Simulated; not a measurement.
# FeSnAg2S4, PBE: a self-consistent calculation at fixed positions

Program: an electronic-structure code (development build), plane waves with its own PAW datasets. The cell is strained, with displaced atoms. It was generated, and needn't be a real material.

## Input

Lengths are in Å, energies in eV and positions fractional. Keys for the starting density, mixing and convergence are left out.

```yaml
crystal:
  lattice:
    - [0.011761, 5.733274, -0.024974]
    - [5.823388, 0.011761, -0.150508]
    - [3.061265, 2.89636, -5.566041]
  atoms:
    - { symbol: Fe, position: [0.00986, 0.017946, 0.987648] }
    - { symbol: Sn, position: [0.52744, 0.483508, 0.996212] }
    - { symbol: Ag, position: [0.214031, 0.778355, 0.522213] }
    - { symbol: Ag, position: [0.759344, 0.270757, 0.500146] }
    - { symbol: S, position: [0.371774, 0.369367, 0.723145] }
    - { symbol: S, position: [0.612086, 0.095456, 0.277398] }
    - { symbol: S, position: [0.911826, 0.879499, 0.74507] }
    - { symbol: S, position: [0.076118, 0.587525, 0.286567] }
kpoints:
  mp_grid: { grid: [4, 4, 4], shift: [0.5, 0.0, 0.0] }
magnetization:
  spin_polarized: false
scf:
  occupations: { method: fermi_dirac }
  lower_state_search: "off"
hamiltonian:
  pseudopotentials: { kind: paw }
  xc: pbe
basis:
  ecutwfc: 420
```

## Result

- Free energy: -29291.9984 eV per cell, -3661.4998 eV per atom (its zero depends on the PAW datasets)
- Energy extrapolated to zero smearing: -29291.8409 eV per cell
- Valence electrons: 92
- k-points at the start of the run: 32
- Spin: not polarised

Electrons near each atom are the smooth valence density's integral over a sphere (radii in Å: Fe 1.40, Sn 1.40, Ag 1.40, S 1.32). The spheres may overlap, only waves up to 11 Å⁻¹ are summed, and the values aren't ionic charges.

| Atom | Electrons |
|---|---|
| Fe 1 | 15.30 |
| Sn 2 | 12.16 |
| Ag 3 | 18.44 |
| Ag 4 | 18.49 |
| S 5 | 5.36 |
| S 6 | 5.40 |
| S 7 | 5.63 |
| S 8 | 5.57 |

Long-wave Fourier components of the smooth valence density, as its integral over the cell times exp(-iG·r), in electrons:

| h k l | d, Å | Re | Im |
|---|---|---|---|
| 0 0 1 | 5.473 | -10.1 | 3.79 |
| 0 1 1 | 5.251 | 0.57 | -0.52 |
| 1 0 1 | 5.096 | 2.39 | 2.50 |
| 1 0 0 | 5.061 | 8.90 | 1.34 |
| 0 1 0 | 5.030 | 3.68 | -3.19 |
| 1 1 1 | 4.091 | -6.67 | 4.07 |
| 1 -1 0 | 4.076 | -6.15 | -9.75 |
| 1 1 2 | 3.346 | 47.9 | -18.1 |
| 1 -1 -1 | 3.317 | 45.1 | -6.92 |
| 1 -1 1 | 3.222 | 47.2 | 15.4 |
| 1 1 0 | 3.212 | 44.6 | 6.54 |
| 0 1 2 | 3.166 | 6.45 | -1.56 |
| 1 0 2 | 3.090 | 2.07 | 2.82 |
| 1 0 -1 | 3.066 | -3.02 | -0.74 |

This state isn't known to be the ground state.
